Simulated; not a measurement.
# Cu2O4Al2, r2SCAN with spin-orbit coupling: a self-consistent calculation at fixed positions

Program: an electronic-structure code (development build), plane waves with its own PAW datasets. The cell is a known structure type with other elements put in, then strained and with its atoms displaced. It was generated, and needn't be a real material.

## Input

Lengths are in Å, energies in eV and positions fractional. Keys for the starting density, mixing and convergence are left out.

```yaml
crystal:
  lattice:
    - [1.444094, 2.565794, -0.003405]
    - [-1.401661, 2.541295, -0.003231]
    - [-0.000708, -0.015627, 12.075254]
  atoms:
    - { symbol: Cu, position: [0.075594, 0.964843, 0.986046], spin: 1, spin_axis: [-6.0e-05, -0.00129, 1.0] }
    - { symbol: Cu, position: [0.94595, 0.028775, 0.504165], spin: -1, spin_axis: [-6.0e-05, -0.00129, 1.0] }
    - { symbol: O, position: [0.347701, 0.299567, 0.077702] }
    - { symbol: O, position: [0.71207, 0.611062, 0.601637] }
    - { symbol: O, position: [0.388237, 0.326478, 0.408321] }
    - { symbol: O, position: [0.64977, 0.690463, 0.928919] }
    - { symbol: Al, position: [0.36306, 0.271098, 0.253271] }
    - { symbol: Al, position: [0.649709, 0.637748, 0.750066] }
kpoints:
  mp_grid: { grid: [7, 7, 2], shift: [0.0, 0.0, 0.0] }
magnetization:
  noncollinear: true
  spin_orbit: true
scf:
  occupations: { method: fermi_dirac }
hamiltonian:
  pseudopotentials: { kind: paw_fr }
  xc: r2scan
basis:
  ecutwfc: 500
```

## Result

- Free energy: -16608.9088 eV per cell, -2076.1136 eV per atom (its zero depends on the PAW datasets)
- Energy extrapolated to zero smearing: -16608.8630 eV per cell
- Valence electrons: 68
- k-points at the start of the run: 98
- Spin: spinor wavefunctions
- Total spin moment of the cell: about (0.0, 0.0, 0.1) μB

Electrons near each atom are the smooth valence density's integral over a sphere (radii in Å: Cu 1.40, O 0.95, Al 1.40). The spheres may overlap, only waves up to 11 Å⁻¹ are summed, and the values aren't ionic charges. The spin moments are the program's own, under a smooth weight round each atom that overlaps its neighbours', so an atom can show some of a neighbour's spin and they needn't add up to the total.

| Atom | Electrons | Spin moment (x, y, z), μB |
|---|---|---|
| Cu 1 | 20.42 | 0.00, 0.00, 0.96 |
| Cu 2 | 19.19 | 0.00, 0.00, -0.86 |
| O 3 | 5.67 | 0.00, 0.00, 0.47 |
| O 4 | 5.77 | 0.00, 0.00, -0.33 |
| O 5 | 5.75 | 0.00, 0.00, -0.37 |
| O 6 | 5.95 | 0.00, 0.00, 0.49 |
| Al 7 | 2.29 | 0.00, 0.00, -0.03 |
| Al 8 | 2.47 | 0.00, 0.00, -0.03 |

Long-wave Fourier components of the smooth valence density, as the integral over the cell of the density times exp(-iG·r), in electrons:

| h k l | d, Å | Re | Im |
|---|---|---|---|
| 0 0 1 | 12.075 | 0.72 | 2.19 |
| 0 0 2 | 6.038 | 41.4 | 1.65 |
| 0 0 3 | 4.025 | 3.81 | 5.01 |
| 0 0 4 | 3.019 | 19.3 | 4.47 |
| 1 1 0 | 2.553 | 18.7 | -1.17 |
| 1 0 0 | 2.504 | 15.5 | -0.32 |
| 1 1 -1 | 2.499 | -9.59 | -7.07 |
| 1 1 1 | 2.497 | 5.26 | -4.87 |
| 0 1 0 | 2.468 | 18.2 | -0.49 |
| 1 0 -1 | 2.452 | 4.53 | -13.5 |
| 1 0 1 | 2.451 | -7.60 | -8.66 |
| 0 1 -1 | 2.418 | 8.10 | 5.45 |
| 0 1 1 | 2.417 | -5.38 | 6.60 |
| 0 0 5 | 2.415 | 1.06 | 6.53 |

This state isn't known to be the ground state.
